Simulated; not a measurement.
# Be8Al4, r2SCAN: a self-consistent calculation at fixed positions

Program: an electronic-structure code (development build), plane waves with its own PAW datasets. The cell is a known structure type with other elements put in, then strained and with its atoms displaced. It was generated, and needn't be a real material.

## Input

Lengths are in Å, energies in eV and positions fractional. Keys for the starting density, mixing and convergence are left out.

```yaml
crystal:
  lattice:
    - [4.063585, 0.063047, 0.01418]
    - [-1.977192, 3.724325, -0.095494]
    - [0.023072, -0.166088, 6.993759]
  atoms:
    - { symbol: Be, position: [0.787833, 0.64994, 0.255109] }
    - { symbol: Be, position: [0.233673, 0.889994, 0.763828] }
    - { symbol: Be, position: [0.348014, 0.14971, 0.242686] }
    - { symbol: Be, position: [0.165394, 0.364865, 0.743525] }
    - { symbol: Be, position: [0.855747, 0.197068, 0.266847] }
    - { symbol: Be, position: [0.665879, 0.862371, 0.748113] }
    - { symbol: Be, position: [0.994865, 0.957681, 0.97391] }
    - { symbol: Be, position: [0.000961, 0.018868, 0.523985] }
    - { symbol: Al, position: [0.317537, 0.633173, 0.04183] }
    - { symbol: Al, position: [0.635778, 0.295321, 0.564274] }
    - { symbol: Al, position: [0.353656, 0.645163, 0.425077] }
    - { symbol: Al, position: [0.647349, 0.312743, 0.923217] }
kpoints:
  mp_grid: { grid: [5, 5, 3], shift: [0.0, 0.5, 0.0] }
magnetization:
  spin_polarized: false
scf:
  occupations: { method: fermi_dirac }
  lower_state_search: "off"
hamiltonian:
  pseudopotentials: { kind: paw }
  xc: r2scan
basis:
  ecutwfc: 500
```

## Result

- Free energy: -2903.8759 eV per cell, -241.9897 eV per atom (its zero depends on the PAW datasets)
- Energy extrapolated to zero smearing: -2903.8254 eV per cell
- Valence electrons: 28
- k-points at the start of the run: 38
- Spin: not polarised

Electrons near each atom are the smooth valence density's integral over a sphere (radii in Å: Be 1.31, Al 1.40). The spheres may overlap, only waves up to 11 Å⁻¹ are summed, and the values aren't ionic charges.

| Atom | Electrons |
|---|---|
| Be 1 | 2.57 |
| Be 2 | 3.00 |
| Be 3 | 2.55 |
| Be 4 | 2.77 |
| Be 5 | 2.58 |
| Be 6 | 2.90 |
| Be 7 | 2.66 |
| Be 8 | 2.69 |
| Al 9 | 2.72 |
| Al 10 | 2.84 |
| Al 11 | 2.74 |
| Al 12 | 2.89 |

Long-wave Fourier components of the smooth valence density, as its integral over the cell times exp(-iG·r), in electrons:

| h k l | d, Å | Re | Im |
|---|---|---|---|
| 0 0 1 | 6.988 | 0.00 | 0.88 |
| 0 1 0 | 3.751 | 1.03 | -0.59 |
| 1 0 0 | 3.618 | -0.08 | -0.19 |
| 1 -1 0 | 3.528 | 0.66 | 0.25 |
| 0 0 2 | 3.494 | -1.25 | 0.71 |
| 0 1 -1 | 3.373 | 0.15 | -0.36 |
| 0 1 1 | 3.242 | -0.35 | 1.34 |
| 1 0 -1 | 3.234 | -0.56 | -0.27 |
| 1 0 1 | 3.192 | 0.69 | -0.30 |
| 1 -1 1 | 3.187 | -0.60 | -0.69 |
| 1 -1 -1 | 3.113 | 0.36 | -0.24 |
| 0 1 -2 | 2.619 | 0.24 | 0.17 |
| 1 0 -2 | 2.534 | 0.49 | -0.04 |
| 1 -1 2 | 2.519 | 0.46 | -0.18 |

This state isn't known to be the ground state.
